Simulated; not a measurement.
# Sr4Mn2O8, PBE +U: a self-consistent calculation at fixed positions

Program: an electronic-structure code (development build), plane waves with its own PAW datasets. The cell matches entry 1008125 of the Crystallography Open Database, at 0.996 times its volume per atom.

## Input

Lengths are in Å, energies in eV and positions fractional. Keys for the starting density, mixing and convergence are left out.

```yaml
crystal:
  lattice:
    - [-1.8908538, 1.8908538, 6.23926831]
    - [1.8908538, -1.8908538, 6.23926831]
    - [3.7817076, 3.7817076, -12.47853661]
  atoms:
    - { symbol: Sr, position: [0.356, 0.356, 0.0] }
    - { symbol: Sr, position: [0.356, 0.356, 0.5] }
    - { symbol: Sr, position: [0.644, 0.644, 0.0] }
    - { symbol: Sr, position: [0.644, 0.644, 0.5] }
    - { symbol: Mn, position: [0.0, 0.0, 0.0], spin: 4.5 }
    - { symbol: Mn, position: [0.0, 0.0, 0.5], spin: -4.5 }
    - { symbol: O, position: [0.5, 0.0, 0.25] }
    - { symbol: O, position: [0.5, 0.0, 0.75] }
    - { symbol: O, position: [0.0, 0.5, 0.25] }
    - { symbol: O, position: [0.0, 0.5, 0.75] }
    - { symbol: O, position: [0.157, 0.157, 0.0] }
    - { symbol: O, position: [0.157, 0.157, 0.5] }
    - { symbol: O, position: [0.843, 0.843, 0.0] }
    - { symbol: O, position: [0.843, 0.843, 0.5] }
kpoints:
  mp_grid: { grid: [5, 5, 4], shift: [0.0, 0.0, 0.0] }
magnetization:
  spin_polarized: true
scf:
  occupations: { method: gaussian, width: 0.0594 }
hamiltonian:
  pseudopotentials: { kind: paw }
  xc: pbe
  hubbard:
    projectors: all-electron-ortho-atomic
    sites: [{ species: Mn, l: d, u_eff: 1.05 }]
basis:
  ecutwfc: 420
```

## Result

- Free energy: -26527.1362 eV per cell, -1894.7954 eV per atom (its zero depends on the PAW datasets)
- Energy extrapolated to zero smearing: -26527.1362 eV per cell
- Valence electrons: 118
- k-points at the start of the run: 33
- Spin: collinear
- Total spin moment of the cell: about 0.0 μB

Electrons near each atom are the smooth valence density's integral over a sphere (radii in Å: Sr 1.40, Mn 1.40, O 0.95). The spheres may overlap, only waves up to 11 Å⁻¹ are summed, and the values aren't ionic charges. The spin moments are the program's own, from other spheres that don't overlap.

| Atom | Electrons | Spin moment, μB |
|---|---|---|
| Sr 1 | 8.14 | 0.00 |
| Sr 2 | 8.14 | 0.00 |
| Sr 3 | 8.14 | 0.00 |
| Sr 4 | 8.14 | 0.00 |
| Mn 5 | 15.77 | 2.36 |
| Mn 6 | 15.77 | -2.36 |
| O 7 | 5.76 | 0.00 |
| O 8 | 5.76 | 0.00 |
| O 9 | 5.76 | 0.00 |
| O 10 | 5.76 | 0.00 |
| O 11 | 5.65 | 0.00 |
| O 12 | 5.65 | 0.00 |
| O 13 | 5.65 | 0.00 |
| O 14 | 5.65 | 0.00 |

Long-wave Fourier components of the smooth valence density, as its integral over the cell times exp(-iG·r), in electrons:

| h k l | d, Å | Re | Im |
|---|---|---|---|
| 1 1 -2 | 6.239 | 33.0 | 0.00 |
| 0 1 -2 | 3.619 | 19.5 | 0.00 |
| 0 1 0 | 3.619 | 19.5 | 0.00 |
| 1 0 0 | 3.619 | 19.5 | 0.00 |
| 1 0 -2 | 3.619 | 19.5 | 0.00 |
| 2 2 -4 | 3.120 | 8.76 | 0.00 |
| 1 2 -4 | 2.798 | 18.0 | 0.00 |
| 1 2 -2 | 2.798 | 18.0 | 0.00 |
| 2 1 -4 | 2.798 | 18.0 | 0.00 |
| 2 1 -2 | 2.798 | 18.0 | 0.00 |
| 1 -1 0 | 2.674 | 35.1 | 0.00 |
| 0 0 2 | 2.674 | 35.1 | 0.00 |
| 0 2 -2 | 2.458 | -7.15 | 0.00 |
| 2 0 -2 | 2.458 | -7.15 | 0.00 |

This state isn't known to be the ground state.
